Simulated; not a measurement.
# Na2H2, a composed functional: a self-consistent calculation at fixed positions

Program: an electronic-structure code (development build), plane waves with its own PAW datasets. The cell is strained, with displaced atoms. It was generated, and needn't be a real material.

## Input

Lengths are in Å, energies in eV and positions fractional. Keys for the starting density, mixing and convergence are left out.

```yaml
crystal:
  lattice:
    - [-2.479225, 4.966873, 2.476913]
    - [2.515658, 0.027251, 2.458843]
    - [2.52449, 2.496859, 0.01842]
  atoms:
    - { symbol: Na, position: [0.01584, 0.006153, 0.986437] }
    - { symbol: Na, position: [0.482065, 0.451321, 0.089602] }
    - { symbol: H, position: [0.256617, 0.748756, 0.462239] }
    - { symbol: H, position: [0.727871, 0.258452, 0.484423] }
kpoints:
  mp_grid: { grid: [2, 4, 4], shift: [0, 0, 0] }
magnetization:
  spin_polarized: false
scf:
  occupations: { method: fermi_dirac, width: 0.0856 }
hamiltonian:
  pseudopotentials: { kind: paw }
  xc: { preset: r2scan0, exx: 0.279 }
basis:
  ecutwfc: 500
```

## Result

The hybrid ran on the mesh above. Its free energy and density were then corrected to a 3×6×6 mesh, by adding the change that an r2SCAN run showed between the two meshes.

- Free energy: -3009.5342 eV per cell, -752.3836 eV per atom (its zero depends on the PAW datasets)
- Valence electrons: 20
- k-points at the start of the run: 20
- Spin: not polarised

Electrons near each atom are the smooth valence density's integral over a sphere (radii in Å: Na 1.40, H 0.66). The spheres may overlap, only waves up to 11 Å⁻¹ are summed, and the values aren't ionic charges.

| Atom | Electrons |
|---|---|
| Na 1 | 8.22 |
| Na 2 | 8.27 |
| H 3 | 0.63 |
| H 4 | 0.61 |

Long-wave Fourier components of the smooth valence density, as its integral over the cell times exp(-iG·r), in electrons:

| h k l | d, Å | Re | Im |
|---|---|---|---|
| 1 0 0 | 5.727 | -0.20 | -1.67 |
| 0 1 1 | 3.034 | 0.38 | 2.03 |
| 1 0 1 | 2.993 | 0.69 | 2.82 |
| 0 1 0 | 2.960 | 0.25 | -2.24 |
| 1 1 1 | 2.891 | 11.5 | -1.61 |
| 2 0 0 | 2.863 | 11.2 | 0.01 |
| 0 0 1 | 2.862 | 10.5 | -3.21 |
| 1 -1 0 | 2.849 | 11.4 | -1.77 |
| 1 -1 -1 | 2.511 | 13.2 | 1.20 |
| 2 0 1 | 2.483 | 13.2 | -2.37 |
| 1 1 0 | 2.454 | 12.9 | 1.67 |
| 2 1 1 | 2.284 | 0.01 | -0.67 |
| 2 -1 0 | 2.275 | 0.17 | -0.42 |
| 1 0 -1 | 2.273 | 1.36 | -4.73 |

This state isn't known to be the ground state.
